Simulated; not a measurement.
# Ni2Cl4, a composed functional: a self-consistent calculation at fixed positions

Program: an electronic-structure code (development build), plane waves with its own PAW datasets. The cell is a known structure type with other elements put in, at an estimated volume. It was generated, and needn't be a real material.

## Input

Lengths are in Å, energies in eV and positions fractional. Keys for the starting density, mixing and convergence are left out.

```yaml
crystal:
  lattice:
    - [5.912803, 0.0, 0.0]
    - [0.0, 5.912803, 0.0]
    - [0.0, 0.0, 3.920509]
  atoms:
    - { symbol: Ni, position: [0.0, 0.0, 0.0] }
    - { symbol: Ni, position: [0.5, 0.5, 0.5] }
    - { symbol: Cl, position: [0.302, 0.302, 0.0] }
    - { symbol: Cl, position: [0.198, 0.802, 0.5] }
    - { symbol: Cl, position: [0.698, 0.698, 0.0] }
    - { symbol: Cl, position: [0.802, 0.198, 0.5] }
kpoints:
  mp_grid: { grid: [2, 2, 4], shift: [0, 0, 0] }
magnetization:
  spin_polarized: false
scf:
  occupations: { method: fermi_dirac }
hamiltonian:
  pseudopotentials: { kind: paw }
  xc:
    exchange: pbe
    correlation: pbe
    exx: { coeff: 0.116, omega: 0.294 }
basis:
  ecutwfc: 420
```

## Result

The hybrid ran on the mesh above. Its free energy and density were then corrected to a 3×3×5 mesh, by adding the change that a PBE run showed between the two meshes.

- Free energy: -15998.2659 eV per cell, -2666.3777 eV per atom (its zero depends on the PAW datasets)
- Valence electrons: 64
- k-points at the start of the run: 9
- Spin: not polarised

Electrons near each atom are the smooth valence density's integral over a sphere (radii in Å: Ni 1.38, Cl 1.28). The spheres may overlap, only waves up to 11 Å⁻¹ are summed, and the values aren't ionic charges.

| Atom | Electrons |
|---|---|
| Ni 1 | 16.99 |
| Ni 2 | 16.99 |
| Cl 3 | 6.13 |
| Cl 4 | 6.13 |
| Cl 5 | 6.13 |
| Cl 6 | 6.13 |

Long-wave Fourier components of the smooth valence density, as its integral over the cell times exp(-iG·r), in electrons:

| h k l | d, Å | Re | Im |
|---|---|---|---|
| 1 1 0 | 4.181 | 32.3 | 0.00 |
| 1 -1 0 | 4.181 | 32.3 | 0.00 |
| 0 1 1 | 3.268 | 23.0 | 0.00 |
| 0 1 -1 | 3.268 | 23.0 | 0.00 |
| 1 0 1 | 3.268 | 23.0 | 0.00 |
| 1 0 -1 | 3.268 | 23.0 | 0.00 |
| 0 2 0 | 2.956 | 16.1 | 0.00 |
| 2 0 0 | 2.956 | 16.1 | 0.00 |
| 1 1 1 | 2.860 | -11.6 | 0.00 |
| 1 1 -1 | 2.860 | -11.6 | 0.00 |
| 1 -1 1 | 2.860 | 11.6 | 0.00 |
| 1 -1 -1 | 2.860 | 11.6 | 0.00 |
| 1 2 0 | 2.644 | 6.54 | 0.00 |
| 1 -2 0 | 2.644 | -6.54 | 0.00 |

This state isn't known to be the ground state.
